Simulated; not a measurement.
# Pd2S2Fe2O2, PBEsol with spin-orbit coupling: a self-consistent calculation at fixed positions

Program: an electronic-structure code (development build), plane waves with its own PAW datasets. The cell is a known structure type with other elements put in, at an estimated volume. It was generated, and needn't be a real material.

## Input

Lengths are in Å, energies in eV and positions fractional. Keys for the starting density, mixing and convergence are left out.

```yaml
crystal:
  lattice:
    - [3.890619, 0.0, 0.0]
    - [0.0, 3.890619, 0.0]
    - [0.0, 0.0, 8.80044]
  atoms:
    - { symbol: Pd, position: [0.75, 0.25, 0.5] }
    - { symbol: Pd, position: [0.25, 0.75, 0.5] }
    - { symbol: S, position: [0.25, 0.25, 0.3442] }
    - { symbol: S, position: [0.75, 0.75, 0.6558] }
    - { symbol: Fe, position: [0.25, 0.75, 0.0] }
    - { symbol: Fe, position: [0.75, 0.25, 0.0] }
    - { symbol: O, position: [0.25, 0.25, 0.9256] }
    - { symbol: O, position: [0.75, 0.75, 0.0744] }
kpoints:
  mp_grid: { grid: [5, 5, 2], shift: [0.0, 0.0, 0.5] }
magnetization:
  noncollinear: true
  spin_orbit: true
scf:
  occupations: { method: fermi_dirac }
hamiltonian:
  pseudopotentials: { kind: paw_fr }
  xc: pbesol
basis:
  ecutwfc: 420
```

## Result

- Free energy: -25602.2225 eV per cell, -3200.2778 eV per atom (its zero depends on the PAW datasets)
- Energy extrapolated to zero smearing: -25602.0002 eV per cell
- Valence electrons: 92
- k-points at the start of the run: 6
- Spin: spinor wavefunctions, with every site's spin moment under 0.01 μB

Electrons near each atom are the smooth valence density's integral over a sphere (radii in Å: Pd 1.40, S 1.32, Fe 1.40, O 0.95). The spheres may overlap, only waves up to 11 Å⁻¹ are summed, and the values aren't ionic charges.

| Atom | Electrons |
|---|---|
| Pd 1 | 17.53 |
| Pd 2 | 17.53 |
| S 3 | 5.38 |
| S 4 | 5.38 |
| Fe 5 | 15.63 |
| Fe 6 | 15.63 |
| O 7 | 5.54 |
| O 8 | 5.54 |

Long-wave Fourier components of the smooth valence density, as its integral over the cell times exp(-iG·r), in electrons:

| h k l | d, Å | Re | Im |
|---|---|---|---|
| 0 0 1 | 8.800 | 0.78 | 0.00 |
| 0 0 2 | 4.400 | 58.6 | 0.00 |
| 0 1 1 | 3.558 | -0.99 | 0.00 |
| 0 1 -1 | 3.558 | 0.99 | 0.00 |
| 1 0 1 | 3.558 | -0.99 | 0.00 |
| 1 0 -1 | 3.558 | 0.99 | 0.00 |
| 0 0 3 | 2.933 | 5.72 | 0.00 |
| 0 1 2 | 2.915 | 11.4 | 0.00 |
| 0 1 -2 | 2.915 | -11.4 | 0.00 |
| 1 0 2 | 2.915 | 11.4 | 0.00 |
| 1 0 -2 | 2.915 | -11.4 | 0.00 |
| 1 1 0 | 2.751 | 30.6 | 0.00 |
| 1 -1 0 | 2.751 | -30.6 | 0.00 |
| 1 1 1 | 2.626 | -4.55 | 0.00 |

A later search on this cell and these settings reached a state 275 meV per atom lower, so the state above isn't the ground state.
